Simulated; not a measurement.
# DyPb3, a composed functional: a self-consistent calculation at fixed positions

Program: an electronic-structure code (development build), plane waves with its own PAW datasets. The cell is strained, with displaced atoms. It was generated, and needn't be a real material.

## Input

Lengths are in Å, energies in eV and positions fractional. Keys for the starting density, mixing and convergence are left out.

```yaml
crystal:
  lattice:
    - [4.723777, 0.001363, -0.05212]
    - [0.001363, 4.763979, 0.065959]
    - [-0.05212, 0.065959, 4.909654]
  atoms:
    - { symbol: Dy, position: [0.012361, 0.870408, 0.053593] }
    - { symbol: Pb, position: [0.022588, 0.507329, 0.4924] }
    - { symbol: Pb, position: [0.400711, 0.923744, 0.501403] }
    - { symbol: Pb, position: [0.497648, 0.503051, 0.940721] }
kpoints:
  mp_grid: { grid: [4, 4, 4], shift: [0.5, 0.5, 0.0] }
magnetization:
  spin_polarized: false
scf:
  occupations: { method: fermi_dirac }
  lower_state_search: "off"
hamiltonian:
  pseudopotentials: { kind: paw }
  xc: { exchange: pbe, correlation: pbe }
basis:
  ecutwfc: 420
```

## Result

- Free energy: -46320.0264 eV per cell, -11580.0066 eV per atom (its zero depends on the PAW datasets)
- Energy extrapolated to zero smearing: -46319.6503 eV per cell
- Valence electrons: 62
- k-points at the start of the run: 32
- Spin: not polarised

Electrons near each atom are the smooth valence density's integral over a sphere (radii in Å: Dy 1.40, Pb 1.40). The spheres may overlap, only waves up to 11 Å⁻¹ are summed, and the values aren't ionic charges.

| Atom | Electrons |
|---|---|
| Dy 1 | 18.09 |
| Pb 2 | 12.25 |
| Pb 3 | 12.24 |
| Pb 4 | 12.15 |

Long-wave Fourier components of the smooth valence density, as its integral over the cell times exp(-iG·r), in electrons:

| h k l | d, Å | Re | Im |
|---|---|---|---|
| 0 0 1 | 4.907 | 3.93 | -1.95 |
| 0 1 0 | 4.763 | -0.72 | 17.4 |
| 1 0 0 | 4.723 | 7.39 | -9.10 |
| 0 1 1 | 3.465 | 5.19 | -0.39 |
| 1 0 -1 | 3.440 | 3.91 | 13.2 |
| 0 1 -1 | 3.372 | -1.40 | 11.0 |
| 1 0 1 | 3.367 | 3.17 | -3.12 |
| 1 1 0 | 3.355 | 6.42 | 3.25 |
| 1 -1 0 | 3.352 | 0.19 | -10.8 |
| 1 -1 -1 | 2.813 | 30.7 | -8.66 |
| 1 1 1 | 2.775 | 27.3 | 12.2 |
| 1 1 -1 | 2.765 | 21.6 | 12.5 |
| 1 -1 1 | 2.724 | 23.4 | -7.88 |
| 0 0 2 | 2.454 | 24.4 | -2.24 |

This state isn't known to be the ground state.
